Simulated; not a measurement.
# ZrPd3B, r2SCAN: a self-consistent calculation at fixed positions

Program: an electronic-structure code (development build), plane waves with its own PAW datasets. The cell is a known structure type with other elements put in, then strained and with its atoms displaced. It was generated, and needn't be a real material.

## Input

Lengths are in Å, energies in eV and positions fractional. Keys for the starting density, mixing and convergence are left out.

```yaml
crystal:
  lattice:
    - [3.786335, -0.058951, 0.042635]
    - [-0.058951, 3.89549, 0.001517]
    - [0.042635, 0.001517, 3.739365]
  atoms:
    - { symbol: Zr, position: [0.993457, 0.004227, 0.022536] }
    - { symbol: Pd, position: [0.003775, 0.505375, 0.500257] }
    - { symbol: Pd, position: [0.473523, 0.980622, 0.514308] }
    - { symbol: Pd, position: [0.503159, 0.49416, 0.004104] }
    - { symbol: B, position: [0.507007, 0.495355, 0.506268] }
kpoints:
  mp_grid: { grid: [5, 5, 5], shift: [0.5, 0.0, 0.0] }
magnetization:
  spin_polarized: false
scf:
  occupations: { method: fermi_dirac }
  lower_state_search: "off"
hamiltonian:
  pseudopotentials: { kind: paw }
  xc: r2scan
basis:
  ecutwfc: 500
```

## Result

- Free energy: -25304.8989 eV per cell, -5060.9798 eV per atom (its zero depends on the PAW datasets)
- Energy extrapolated to zero smearing: -25304.8325 eV per cell
- Valence electrons: 69
- k-points at the start of the run: 63
- Spin: not polarised

Electrons near each atom are the smooth valence density's integral over a sphere (radii in Å: Zr 1.40, Pd 1.40, B 1.15). The spheres may overlap, only waves up to 11 Å⁻¹ are summed, and the values aren't ionic charges.

| Atom | Electrons |
|---|---|
| Zr 1 | 10.47 |
| Pd 2 | 18.50 |
| Pd 3 | 18.42 |
| Pd 4 | 18.52 |
| B 5 | 4.69 |

Long-wave Fourier components of the smooth valence density, as its integral over the cell times exp(-iG·r), in electrons:

| h k l | d, Å | Re | Im |
|---|---|---|---|
| 0 1 0 | 3.894 | -8.10 | 1.38 |
| 1 0 0 | 3.784 | -7.77 | -1.91 |
| 0 0 1 | 3.739 | -7.95 | -0.09 |
| 1 -1 0 | 2.756 | -4.34 | -0.97 |
| 0 1 1 | 2.699 | -4.38 | -1.72 |
| 0 1 -1 | 2.695 | -4.09 | -2.58 |
| 1 0 1 | 2.690 | -4.35 | 0.94 |
| 1 1 0 | 2.673 | -3.84 | -2.19 |
| 1 0 -1 | 2.630 | -4.71 | 3.72 |
| 1 -1 1 | 2.235 | 28.9 | -1.23 |
| 1 -1 -1 | 2.202 | 28.2 | 1.77 |
| 1 1 1 | 2.192 | 28.0 | 0.67 |
| 1 1 -1 | 2.157 | 26.9 | 3.49 |
| 0 2 0 | 1.947 | 24.4 | 1.62 |

This state isn't known to be the ground state.
